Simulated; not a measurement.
# Si4Ni4Ca2, RPBE: a self-consistent calculation at fixed positions

Program: an electronic-structure code (development build), plane waves with its own PAW datasets. The cell is a crystal's, with a point defect. It was generated, and needn't be a real material.

## Input

Lengths are in Å, energies in eV and positions fractional. Keys for the starting density, mixing and convergence are left out.

```yaml
crystal:
  lattice:
    - [-1.931015, 6.015435, 4.632847]
    - [3.984309, 0.017973, 0.029173]
    - [1.966962, 1.982022, -4.587902]
  atoms:
    - { symbol: Si, position: [0.174685, 0.306716, 0.431886] }
    - { symbol: Ni, position: [0.647224, 0.36364, 0.928069] }
    - { symbol: Si, position: [0.316503, 0.658926, 0.070018] }
    - { symbol: Si, position: [0.869518, 0.698835, 0.575031] }
    - { symbol: Ni, position: [0.382087, 0.266539, 0.823367] }
    - { symbol: Ni, position: [0.839258, 0.163403, 0.3661] }
    - { symbol: Ni, position: [0.109769, 0.680044, 0.571415] }
    - { symbol: Si, position: [0.594327, 0.765033, 0.183654] }
    - { symbol: Ca, position: [0.051675, 0.987301, 0.07038] }
    - { symbol: Ca, position: [0.478661, 0.000724, 0.523884] }
kpoints:
  mp_grid: { grid: [3, 5, 4], shift: [0.0, 0.5, 0.0] }
magnetization:
  spin_polarized: false
scf:
  occupations: { method: fermi_dirac }
  lower_state_search: "off"
hamiltonian:
  pseudopotentials: { kind: paw }
  xc: rpbe
basis:
  ecutwfc: 420
```

## Result

- Free energy: -29574.2890 eV per cell, -2957.4289 eV per atom (its zero depends on the PAW datasets)
- Energy extrapolated to zero smearing: -29574.1941 eV per cell
- Valence electrons: 108
- k-points at the start of the run: 31
- Spin: not polarised

Electrons near each atom are the smooth valence density's integral over a sphere (radii in Å: Si 1.40, Ni 1.38, Ca 1.40). The spheres may overlap, only waves up to 11 Å⁻¹ are summed, and the values aren't ionic charges.

| Atom | Electrons |
|---|---|
| Si 1 | 4.13 |
| Ni 2 | 18.14 |
| Si 3 | 3.88 |
| Si 4 | 5.02 |
| Ni 5 | 18.42 |
| Ni 6 | 18.24 |
| Ni 7 | 18.46 |
| Si 8 | 3.85 |
| Ca 9 | 8.81 |
| Ca 10 | 8.73 |

Long-wave Fourier components of the smooth valence density, as its integral over the cell times exp(-iG·r), in electrons:

| h k l | d, Å | Re | Im |
|---|---|---|---|
| 1 0 0 | 7.368 | -1.32 | -0.01 |
| 0 0 1 | 4.849 | -5.54 | 11.0 |
| 1 0 -1 | 4.613 | -36.9 | 21.9 |
| 2 0 0 | 3.684 | 3.63 | -2.93 |
| 0 1 0 | 3.677 | 1.46 | -21.5 |
| 1 0 1 | 3.654 | -3.96 | -11.9 |
| 1 -1 -1 | 3.638 | -1.80 | -23.5 |
| 0 1 1 | 3.501 | -5.26 | -33.0 |
| 1 -1 0 | 3.494 | -10.6 | -18.0 |
| 2 0 -1 | 3.365 | -7.72 | -11.0 |
| 1 1 0 | 3.118 | 20.9 | 21.0 |
| 2 -1 -1 | 3.066 | 28.5 | -0.34 |
| 1 1 1 | 2.835 | -7.40 | -21.2 |
| 2 -1 0 | 2.810 | -16.3 | 6.98 |

This state isn't known to be the ground state.
